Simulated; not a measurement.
# O4Rb2Y2, r2SCAN: a self-consistent calculation at fixed positions

Program: an electronic-structure code (development build), plane waves with its own PAW datasets. The cell is a known structure type with other elements put in, at an estimated volume. It was generated, and needn't be a real material.

## Input

Lengths are in Å, energies in eV and positions fractional. Keys for the starting density, mixing and convergence are left out.

```yaml
crystal:
  lattice:
    - [3.553032, 0.0, 0.0]
    - [-1.776516, 3.077021, 0.0]
    - [0.0, 0.0, 13.275491]
  atoms:
    - { symbol: O, position: [0.3333, 0.6667, 0.43] }
    - { symbol: O, position: [0.6666, 0.3333, 0.93] }
    - { symbol: O, position: [0.3333, 0.6667, 0.07] }
    - { symbol: O, position: [0.6667, 0.3334, 0.57] }
    - { symbol: Rb, position: [0.6667, 0.3333, 0.25] }
    - { symbol: Rb, position: [0.3334, 0.6667, 0.75] }
    - { symbol: "Y", position: [0.0, 0.0, 0.5] }
    - { symbol: "Y", position: [0.0, 0.0, 0.0] }
kpoints:
  mp_grid: { grid: [6, 6, 2], shift: [0.0, 0.0, 0.0] }
magnetization:
  spin_polarized: false
scf:
  occupations: { method: fermi_dirac }
  lower_state_search: "off"
hamiltonian:
  pseudopotentials: { kind: paw }
  xc: r2scan
basis:
  ecutwfc: 500
```

## Result

- Free energy: -16561.8854 eV per cell, -2070.2357 eV per atom (its zero depends on the PAW datasets)
- Energy extrapolated to zero smearing: -16561.8854 eV per cell
- Valence electrons: 64
- k-points at the start of the run: 40
- Spin: not polarised

Electrons near each atom are the smooth valence density's integral over a sphere (radii in Å: O 0.95, Rb 1.40, Y 1.40). The spheres may overlap, only waves up to 11 Å⁻¹ are summed, and the values aren't ionic charges.

| Atom | Electrons |
|---|---|
| O 1 | 5.72 |
| O 2 | 5.72 |
| O 3 | 5.72 |
| O 4 | 5.72 |
| Rb 5 | 7.48 |
| Rb 6 | 7.48 |
| Y 7 | 9.11 |
| Y 8 | 9.11 |

Long-wave Fourier components of the smooth valence density, as the integral over the cell of the density times exp(-iG·r), in electrons:

| h k l | d, Å | Re | Im |
|---|---|---|---|
| 0 0 2 | 6.638 | 18.5 | 0.00 |
| 0 0 4 | 3.319 | 17.1 | 0.00 |
| 0 1 0 | 3.077 | -3.03 | 0.00 |
| 1 0 0 | 3.077 | -3.04 | 0.00 |
| 1 -1 0 | 3.077 | -3.04 | 0.00 |
| 0 1 1 | 2.998 | -0.33 | 0.00 |
| 0 1 -1 | 2.998 | 0.34 | 0.00 |
| 1 0 1 | 2.998 | 0.33 | 0.00 |
| 1 0 -1 | 2.998 | -0.34 | 0.00 |
| 1 -1 1 | 2.998 | -0.34 | 0.00 |
| 1 -1 -1 | 2.998 | 0.34 | 0.00 |
| 0 1 2 | 2.792 | 8.01 | 0.00 |
| 0 1 -2 | 2.792 | 8.01 | 0.00 |
| 1 0 2 | 2.792 | 8.01 | 0.00 |

This state isn't known to be the ground state.
